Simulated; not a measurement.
# Se4Bi4Cl4, r2SCAN: a self-consistent calculation at fixed positions

Program: an electronic-structure code (development build), plane waves with its own PAW datasets. The cell is a known structure type with other elements put in, then strained and with its atoms displaced. It was generated, and needn't be a real material.

## Input

Lengths are in Å, energies in eV and positions fractional. Keys for the starting density, mixing and convergence are left out.

```yaml
crystal:
  lattice:
    - [8.018979, -0.01851, 0.001194]
    - [-0.009542, 4.130076, -0.01585]
    - [0.001539, -0.039638, 10.378194]
  atoms:
    - { symbol: Se, position: [0.821867, 0.279647, 0.981006] }
    - { symbol: Se, position: [0.675169, 0.682038, 0.474475] }
    - { symbol: Se, position: [0.304667, 0.231178, 0.578019] }
    - { symbol: Se, position: [0.170424, 0.736068, 0.067967] }
    - { symbol: Bi, position: [0.171356, 0.271828, 0.855145] }
    - { symbol: Bi, position: [0.386778, 0.727515, 0.379653] }
    - { symbol: Bi, position: [0.609566, 0.231659, 0.609682] }
    - { symbol: Bi, position: [0.845868, 0.745226, 0.091578] }
    - { symbol: Cl, position: [0.517705, 0.277861, 0.18797] }
    - { symbol: Cl, position: [0.993047, 0.748084, 0.707337] }
    - { symbol: Cl, position: [0.049486, 0.204029, 0.317653] }
    - { symbol: Cl, position: [0.474367, 0.704695, 0.770261] }
kpoints:
  mp_grid: { grid: [3, 4, 2], shift: [0.0, 0.5, 0.0] }
magnetization:
  spin_polarized: false
scf:
  occupations: { method: fermi_dirac }
  lower_state_search: "off"
hamiltonian:
  pseudopotentials: { kind: paw }
  xc: r2scan
basis:
  ecutwfc: 500
```

## Result

- Free energy: -75894.2718 eV per cell, -6324.5226 eV per atom (its zero depends on the PAW datasets)
- Energy extrapolated to zero smearing: -75894.2714 eV per cell
- Valence electrons: 152
- k-points at the start of the run: 12
- Spin: not polarised

Electrons near each atom are the smooth valence density's integral over a sphere (radii in Å: Se 1.40, Bi 1.40, Cl 1.28). The spheres may overlap, only waves up to 11 Å⁻¹ are summed, and the values aren't ionic charges.

| Atom | Electrons |
|---|---|
| Se 1 | 15.46 |
| Se 2 | 15.35 |
| Se 3 | 15.10 |
| Se 4 | 14.95 |
| Bi 5 | 12.49 |
| Bi 6 | 12.62 |
| Bi 7 | 12.96 |
| Bi 8 | 13.05 |
| Cl 9 | 6.16 |
| Cl 10 | 6.16 |
| Cl 11 | 6.14 |
| Cl 12 | 6.23 |

Long-wave Fourier components of the smooth valence density, as the integral over the cell of the density times exp(-iG·r), in electrons:

| h k l | d, Å | Re | Im |
|---|---|---|---|
| 0 0 1 | 10.378 | -1.26 | 3.65 |
| 1 0 0 | 8.019 | -4.63 | -3.38 |
| 1 0 1 | 6.346 | 45.1 | 1.09 |
| 1 0 -1 | 6.345 | 35.4 | 5.34 |
| 0 0 2 | 5.189 | 30.2 | -14.7 |
| 1 0 2 | 4.357 | 8.43 | 17.3 |
| 1 0 -2 | 4.356 | -5.14 | 14.6 |
| 0 1 0 | 4.130 | -10.1 | -0.81 |
| 2 0 0 | 4.010 | -19.6 | -3.85 |
| 0 1 -1 | 3.847 | -23.9 | 0.29 |
| 0 1 1 | 3.827 | 21.1 | 1.57 |
| 2 0 1 | 3.740 | 0.51 | 4.47 |
| 2 0 -1 | 3.740 | -14.8 | 9.22 |
| 1 -1 0 | 3.679 | 6.95 | -6.04 |

This state isn't known to be the ground state.
